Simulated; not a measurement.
# V4Zr2, a composed functional: a self-consistent calculation at fixed positions

Program: an electronic-structure code (development build), plane waves with its own PAW datasets. The cell matches entry 1541084 of the Crystallography Open Database, at 1.038 times its volume per atom.

## Input

Lengths are in Å, energies in eV and positions fractional. Keys for the starting density, mixing and convergence are left out.

```yaml
crystal:
  lattice:
    - [0.0, 3.76090372, 3.76090372]
    - [3.76090372, 0.0, 3.76090372]
    - [3.76090372, 3.76090372, 0.0]
  atoms:
    - { symbol: V, position: [0.625, 0.625, 0.625] }
    - { symbol: V, position: [0.125, 0.625, 0.625] }
    - { symbol: V, position: [0.625, 0.625, 0.125] }
    - { symbol: V, position: [0.625, 0.125, 0.625] }
    - { symbol: Zr, position: [0.0, 0.0, 0.0] }
    - { symbol: Zr, position: [0.25, 0.25, 0.25] }
kpoints:
  mp_grid: { grid: [4, 4, 4], shift: [0.0, 0.0, 0.0] }
magnetization:
  spin_polarized: false
scf:
  occupations: { method: fermi_dirac }
  lower_state_search: "off"
hamiltonian:
  pseudopotentials: { kind: paw }
  xc: { exchange: slater, correlation: pbe }
basis:
  ecutwfc: 420
```

## Result

- Free energy: -19410.5958 eV per cell, -3235.0993 eV per atom (its zero depends on the PAW datasets)
- Energy extrapolated to zero smearing: -19410.3613 eV per cell
- Valence electrons: 76
- k-points at the start of the run: 8
- Spin: not polarised

Electrons near each atom are the smooth valence density's integral over a sphere (radii in Å: V 1.40, Zr 1.40). The spheres may overlap, only waves up to 11 Å⁻¹ are summed, and the values aren't ionic charges.

| Atom | Electrons |
|---|---|
| V 1 | 12.25 |
| V 2 | 12.25 |
| V 3 | 12.25 |
| V 4 | 12.25 |
| Zr 5 | 9.98 |
| Zr 6 | 9.98 |

Long-wave Fourier components of the smooth valence density, as its integral over the cell times exp(-iG·r), in electrons:

| h k l | d, Å | Re | Im |
|---|---|---|---|
| 0 1 0 | 4.343 | -6.28 | 6.28 |
| 1 0 0 | 4.343 | -6.28 | 6.28 |
| 1 1 1 | 4.343 | -6.28 | -6.28 |
| 0 0 1 | 4.343 | -6.28 | 6.28 |
| 1 1 2 | 2.659 | 10.1 | 0.00 |
| 1 2 1 | 2.659 | 10.1 | 0.00 |
| 1 -1 0 | 2.659 | 10.1 | 0.00 |
| 2 1 1 | 2.659 | 10.1 | 0.00 |
| 0 1 -1 | 2.659 | 10.1 | 0.00 |
| 1 0 -1 | 2.659 | 10.1 | 0.00 |
| 1 2 2 | 2.268 | 13.1 | -13.1 |
| 2 1 2 | 2.268 | 13.1 | -13.1 |
| 2 2 1 | 2.268 | 13.1 | -13.1 |
| 0 1 2 | 2.268 | 13.1 | 13.1 |

This state isn't known to be the ground state.
